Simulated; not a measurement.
# P4Co2, CAM-B3LYP: a self-consistent calculation at fixed positions

Program: an electronic-structure code (development build), plane waves with its own PAW datasets. The cell is a known structure type with other elements put in, at an estimated volume. It was generated, and needn't be a real material.

## Input

Lengths are in Å, energies in eV and positions fractional. Keys for the starting density, mixing and convergence are left out.

```yaml
crystal:
  lattice:
    - [5.196974, 0.0, 0.0]
    - [0.0, 5.679144, 0.0]
    - [0.0, 0.0, 3.444416]
  atoms:
    - { symbol: P, position: [0.25, 0.34489, 0.0] }
    - { symbol: P, position: [0.75, 0.65511, 0.0] }
    - { symbol: P, position: [0.75, 0.15511, 0.5] }
    - { symbol: P, position: [0.25, 0.84489, 0.5] }
    - { symbol: Co, position: [0.0, 0.0, 0.0] }
    - { symbol: Co, position: [0.5, 0.5, 0.5] }
kpoints:
  mp_grid: { grid: [2, 2, 4], shift: [0, 0, 0] }
magnetization:
  spin_polarized: false
scf:
  occupations: { method: fermi_dirac, width: 0.0219 }
hamiltonian:
  pseudopotentials: { kind: paw }
  xc: cam_b3lyp
basis:
  ecutwfc: 420
```

## Result

The hybrid ran on the mesh above. Its free energy and density were then corrected to a 4×3×5 mesh, by adding the change that a BLYP run showed between the two meshes.

- Free energy: -13302.2323 eV per cell, -2217.0387 eV per atom (its zero depends on the PAW datasets)
- Valence electrons: 54
- k-points at the start of the run: 12
- Spin: not polarised

Electrons near each atom are the smooth valence density's integral over a sphere (radii in Å: P 1.39, Co 1.39). The spheres may overlap, only waves up to 11 Å⁻¹ are summed, and the values aren't ionic charges.

| Atom | Electrons |
|---|---|
| P 1 | 4.30 |
| P 2 | 4.30 |
| P 3 | 4.30 |
| P 4 | 4.30 |
| Co 5 | 17.16 |
| Co 6 | 17.16 |

Long-wave Fourier components of the smooth valence density, as the integral over the cell of the density times exp(-iG·r), in electrons:

| h k l | d, Å | Re | Im |
|---|---|---|---|
| 1 1 0 | 3.834 | 28.1 | 0.00 |
| 1 -1 0 | 3.834 | 28.1 | 0.00 |
| 0 1 1 | 2.945 | 21.5 | 0.00 |
| 0 1 -1 | 2.945 | 21.5 | 0.00 |
| 1 0 1 | 2.871 | 24.8 | 0.00 |
| 1 0 -1 | 2.871 | 24.8 | 0.00 |
| 0 2 0 | 2.840 | 22.4 | 0.00 |
| 2 0 0 | 2.599 | 18.5 | 0.00 |
| 1 1 1 | 2.562 | -3.60 | 0.00 |
| 1 1 -1 | 2.562 | -3.60 | 0.00 |
| 1 -1 1 | 2.562 | 3.60 | 0.00 |
| 1 -1 -1 | 2.562 | 3.60 | 0.00 |
| 1 2 0 | 2.492 | 3.74 | 0.00 |
| 1 -2 0 | 2.492 | -3.74 | 0.00 |

This state isn't known to be the ground state. Spin polarisation was switched off, and a magnetic state may lie much lower.
